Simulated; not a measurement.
# P2SrNi2, r2SCAN: a self-consistent calculation at fixed positions

Program: an electronic-structure code (development build), plane waves with its own PAW datasets. The cell is a known structure type with other elements put in, then strained and with its atoms displaced. It was generated, and needn't be a real material.

## Input

Lengths are in Å, energies in eV and positions fractional. Keys for the starting density, mixing and convergence are left out.

```yaml
crystal:
  lattice:
    - [-0.006847, 4.092667, -0.071034]
    - [4.084263, -0.006847, 0.022966]
    - [2.011105, 2.128286, -4.932437]
  atoms:
    - { symbol: P, position: [0.380345, 0.379656, 0.203081] }
    - { symbol: P, position: [0.52527, 0.630836, 0.750411] }
    - { symbol: Sr, position: [0.949453, 0.973577, 0.039811] }
    - { symbol: Ni, position: [0.818543, 0.252737, 0.47798] }
    - { symbol: Ni, position: [0.220424, 0.750685, 0.449192] }
kpoints:
  mp_grid: { grid: [5, 5, 4], shift: [0.0, 0.0, 0.5] }
magnetization:
  spin_polarized: false
scf:
  occupations: { method: fermi_dirac }
  lower_state_search: "off"
hamiltonian:
  pseudopotentials: { kind: paw }
  xc: r2scan
basis:
  ecutwfc: 500
```

## Result

- Free energy: -16766.9723 eV per cell, -3353.3945 eV per atom (its zero depends on the PAW datasets)
- Energy extrapolated to zero smearing: -16766.9207 eV per cell
- Valence electrons: 56
- k-points at the start of the run: 50
- Spin: not polarised

Electrons near each atom are the smooth valence density's integral over a sphere (radii in Å: P 1.39, Sr 1.40, Ni 1.38). The spheres may overlap, only waves up to 11 Å⁻¹ are summed, and the values aren't ionic charges.

| Atom | Electrons |
|---|---|
| P 1 | 4.94 |
| P 2 | 4.67 |
| Sr 3 | 8.20 |
| Ni 4 | 17.78 |
| Ni 5 | 17.76 |

Long-wave Fourier components of the smooth valence density, as the integral over the cell of the density times exp(-iG·r), in electrons:

| h k l | d, Å | Re | Im |
|---|---|---|---|
| 0 0 1 | 4.906 | -23.3 | -8.92 |
| 1 0 1 | 3.823 | -8.44 | -2.14 |
| 0 1 0 | 3.785 | 1.92 | 1.10 |
| 0 1 1 | 3.756 | 4.50 | -0.34 |
| 1 0 0 | 3.730 | 10.1 | -0.66 |
| 1 -1 0 | 2.895 | -18.2 | 4.56 |
| 1 1 1 | 2.886 | -17.3 | -0.04 |
| 1 0 2 | 2.599 | 16.5 | 4.25 |
| 0 1 -1 | 2.567 | 2.77 | 1.76 |
| 0 1 2 | 2.539 | 0.28 | -2.95 |
| 1 -1 1 | 2.529 | 26.1 | 2.12 |
| 1 0 -1 | 2.512 | -1.40 | 3.91 |
| 1 1 2 | 2.506 | 24.2 | 6.84 |
| 1 1 0 | 2.470 | 26.8 | -1.34 |

This state isn't known to be the ground state. Spin polarisation was switched off, and a magnetic state may lie much lower.
